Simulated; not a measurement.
# Cu4S2, HSE06: a self-consistent calculation at fixed positions

Program: an electronic-structure code (development build), plane waves with its own PAW datasets. The cell is a known structure type with other elements put in, at an estimated volume. It was generated, and needn't be a real material.

## Input

Lengths are in Å, energies in eV and positions fractional. Keys for the starting density, mixing and convergence are left out.

```yaml
crystal:
  lattice:
    - [3.842835, 0.0, 0.0]
    - [0.0, 6.27663, 0.0]
    - [-1.280661, 0.0, 7.2469]
  atoms:
    - { symbol: Cu, position: [0.5, 0.0, 0.5] }
    - { symbol: Cu, position: [0.5, 0.5, 0.5] }
    - { symbol: S, position: [0.25, 0.25, 0.25] }
    - { symbol: S, position: [0.75, 0.75, 0.75] }
    - { symbol: Cu, position: [0.875, 0.375, 0.875] }
    - { symbol: Cu, position: [0.125, 0.875, 0.125] }
kpoints:
  mp_grid: { grid: [3, 2, 2], shift: [0, 0, 0] }
magnetization:
  spin_polarized: false
scf:
  occupations: { method: fermi_dirac, width: 0.0465 }
hamiltonian:
  pseudopotentials: { kind: paw }
  xc: hse06
basis:
  ecutwfc: 420
```

## Result

The hybrid ran on the mesh above. Its free energy and density were then corrected to a 5×3×3 mesh, by adding the change that a PBE run showed between the two meshes.

- Free energy: -28297.8565 eV per cell, -4716.3094 eV per atom (its zero depends on the PAW datasets)
- Valence electrons: 88
- k-points at the start of the run: 8
- Spin: not polarised

Electrons near each atom are the smooth valence density's integral over a sphere (radii in Å: Cu 1.40, S 1.32). The spheres may overlap, only waves up to 11 Å⁻¹ are summed, and the values aren't ionic charges.

| Atom | Electrons |
|---|---|
| Cu 1 | 18.09 |
| Cu 2 | 18.09 |
| S 3 | 5.15 |
| S 4 | 5.15 |
| Cu 5 | 17.90 |
| Cu 6 | 17.90 |

Long-wave Fourier components of the smooth valence density, as the integral over the cell of the density times exp(-iG·r), in electrons:

| h k l | d, Å | Re | Im |
|---|---|---|---|
| 0 0 1 | 7.247 | -10.6 | 0.00 |
| 0 1 1 | 4.745 | 7.74 | -16.9 |
| 0 1 -1 | 4.745 | -7.74 | 16.9 |
| 1 0 0 | 3.784 | -9.37 | 0.00 |
| 0 0 2 | 3.623 | 24.3 | 0.00 |
| 1 0 -1 | 3.623 | 69.3 | 0.00 |
| 1 1 0 | 3.241 | 9.26 | -15.2 |
| 1 -1 0 | 3.241 | -9.26 | -15.2 |
| 0 2 0 | 3.138 | 24.2 | 29.9 |
| 0 1 2 | 3.138 | 21.0 | -21.0 |
| 0 1 -2 | 3.138 | -21.0 | 21.0 |
| 1 0 1 | 3.138 | 24.1 | 0.00 |
| 0 2 1 | 2.880 | -28.6 | 20.3 |
| 0 2 -1 | 2.880 | -28.6 | 20.3 |

This state isn't known to be the ground state.
